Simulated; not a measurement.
# C8H4N2Be, r2SCAN: a self-consistent calculation at fixed positions

Program: an electronic-structure code (development build), plane waves with its own PAW datasets. The cell is a crystal's, with a point defect. It was generated, and needn't be a real material.

## Input

Lengths are in Å, energies in eV and positions fractional. Keys for the starting density, mixing and convergence are left out.

```yaml
crystal:
  lattice:
    - [3.863269, 0.00044, 0.000419]
    - [-0.895032, 6.51408, -0.000281]
    - [-0.360554, -3.127632, 6.7227]
  atoms:
    - { symbol: C, position: [0.375956, 0.39475, 0.302886] }
    - { symbol: C, position: [0.632423, 0.605341, 0.703603] }
    - { symbol: C, position: [0.245769, 0.314614, 0.099573] }
    - { symbol: C, position: [0.78303, 0.717174, 0.926736] }
    - { symbol: C, position: [0.364327, 0.634466, 0.403828] }
    - { symbol: C, position: [0.656104, 0.371077, 0.596977] }
    - { symbol: H, position: [0.246207, 0.727387, 0.32967] }
    - { symbol: H, position: [0.753995, 0.270582, 0.659211] }
    - { symbol: C, position: [0.495614, 0.723435, 0.614328] }
    - { symbol: C, position: [0.502663, 0.261398, 0.397364] }
    - { symbol: H, position: [0.480927, 0.907032, 0.716183] }
    - { symbol: H, position: [0.523922, 0.095881, 0.297601] }
    - { symbol: "N", position: [0.138364, 0.211845, 0.906713] }
    - { symbol: "N", position: [0.852542, 0.799511, 0.098639] }
    - { symbol: Be, position: [0.991874, 0.035227, 0.447867] }
kpoints:
  mp_grid: { grid: [5, 3, 3], shift: [0.5, 0.5, 0.5] }
magnetization:
  spin_polarized: false
scf:
  occupations: { method: fermi_dirac, width: 0.0281 }
  lower_state_search: "off"
hamiltonian:
  pseudopotentials: { kind: paw }
  xc: r2scan
total_charge: -1
basis:
  ecutwfc: 500
```

## Result

- Free energy: -2927.6516 eV per cell, -195.1768 eV per atom (its zero depends on the PAW datasets)
- Energy extrapolated to zero smearing: -2927.6451 eV per cell
- Valence electrons: 49
- k-points at the start of the run: 23
- Spin: not polarised

Electrons near each atom are the smooth valence density's integral over a sphere (radii in Å: C 1.06, H 0.66, N 1.02, Be 1.31). The spheres may overlap, only waves up to 11 Å⁻¹ are summed, and the values aren't ionic charges.

| Atom | Electrons |
|---|---|
| C 1 | 4.75 |
| C 2 | 4.72 |
| C 3 | 4.44 |
| C 4 | 4.76 |
| C 5 | 4.49 |
| C 6 | 4.68 |
| H 7 | 0.86 |
| H 8 | 0.93 |
| C 9 | 4.64 |
| C 10 | 4.66 |
| H 11 | 0.81 |
| H 12 | 0.93 |
| N 13 | 4.94 |
| N 14 | 5.32 |
| Be 15 | 1.28 |

Long-wave Fourier components of the smooth valence density, as its integral over the cell times exp(-iG·r), in electrons:

| h k l | d, Å | Re | Im |
|---|---|---|---|
| 0 0 1 | 6.723 | -2.74 | -0.78 |
| 0 1 0 | 5.906 | -7.95 | -0.23 |
| 0 1 -1 | 5.818 | 8.20 | 1.11 |
| 1 0 0 | 3.802 | -8.00 | 0.42 |
| 0 1 1 | 3.726 | 2.05 | 0.32 |
| 0 1 -2 | 3.659 | -3.51 | -1.09 |
| 1 0 -1 | 3.486 | 18.1 | -0.03 |
| 1 -1 0 | 3.479 | 14.5 | 0.56 |
| 0 0 2 | 3.361 | 2.33 | -0.01 |
| 1 -1 1 | 3.288 | 7.90 | -0.31 |
| 0 2 -1 | 3.256 | -9.05 | 1.49 |
| 1 0 1 | 3.157 | 5.57 | 0.16 |
| 1 1 -1 | 3.087 | -24.6 | 0.60 |
| 1 1 0 | 2.973 | -1.66 | 0.48 |

This state isn't known to be the ground state.
